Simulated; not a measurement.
# VCo3, r2SCAN: a self-consistent calculation at fixed positions

Program: an electronic-structure code (development build), plane waves with its own PAW datasets. The cell is a known structure type with other elements put in, at an estimated volume. It was generated, and needn't be a real material.

## Input

Lengths are in Å, energies in eV and positions fractional. Keys for the starting density, mixing and convergence are left out.

```yaml
crystal:
  lattice:
    - [3.544289, 0.0, 0.0]
    - [0.0, 3.544289, 0.0]
    - [0.0, 0.0, 3.544289]
  atoms:
    - { symbol: V, position: [0.0, 0.0, 0.0] }
    - { symbol: Co, position: [0.0, 0.5, 0.5] }
    - { symbol: Co, position: [0.5, 0.0, 0.5] }
    - { symbol: Co, position: [0.5, 0.5, 0.0] }
kpoints:
  mp_grid: { grid: [5, 5, 5], shift: [0.5, 0.5, 0.5] }
magnetization:
  spin_polarized: false
scf:
  occupations: { method: fermi_dirac }
  lower_state_search: "off"
hamiltonian:
  pseudopotentials: { kind: paw }
  xc: r2scan
basis:
  ecutwfc: 500
```

## Result

- Free energy: -18311.6186 eV per cell, -4577.9047 eV per atom (its zero depends on the PAW datasets)
- Energy extrapolated to zero smearing: -18311.5651 eV per cell
- Valence electrons: 64
- k-points at the start of the run: 10
- Spin: not polarised

Electrons near each atom are the smooth valence density's integral over a sphere (radii in Å: V 1.40, Co 1.39). The spheres may overlap, only waves up to 11 Å⁻¹ are summed, and the values aren't ionic charges.

| Atom | Electrons |
|---|---|
| V 1 | 12.60 |
| Co 2 | 17.17 |
| Co 3 | 17.17 |
| Co 4 | 17.17 |

Long-wave Fourier components of the smooth valence density, as the integral over the cell of the density times exp(-iG·r), in electrons:

| h k l | d, Å | Re | Im |
|---|---|---|---|
| 0 0 1 | 3.544 | -4.35 | 0.00 |
| 0 1 0 | 3.544 | -4.35 | 0.00 |
| 1 0 0 | 3.544 | -4.35 | 0.00 |
| 0 1 1 | 2.506 | -4.21 | 0.00 |
| 0 1 -1 | 2.506 | -4.21 | 0.00 |
| 1 0 1 | 2.506 | -4.21 | 0.00 |
| 1 0 -1 | 2.506 | -4.21 | 0.00 |
| 1 1 0 | 2.506 | -4.21 | 0.00 |
| 1 -1 0 | 2.506 | -4.21 | 0.00 |
| 1 1 1 | 2.046 | 34.9 | 0.00 |
| 1 1 -1 | 2.046 | 34.9 | 0.00 |
| 1 -1 1 | 2.046 | 34.9 | 0.00 |
| 1 -1 -1 | 2.046 | 34.9 | 0.00 |
| 0 0 2 | 1.772 | 30.3 | 0.00 |

This state isn't known to be the ground state. Spin polarisation was switched off, and a magnetic state may lie much lower.
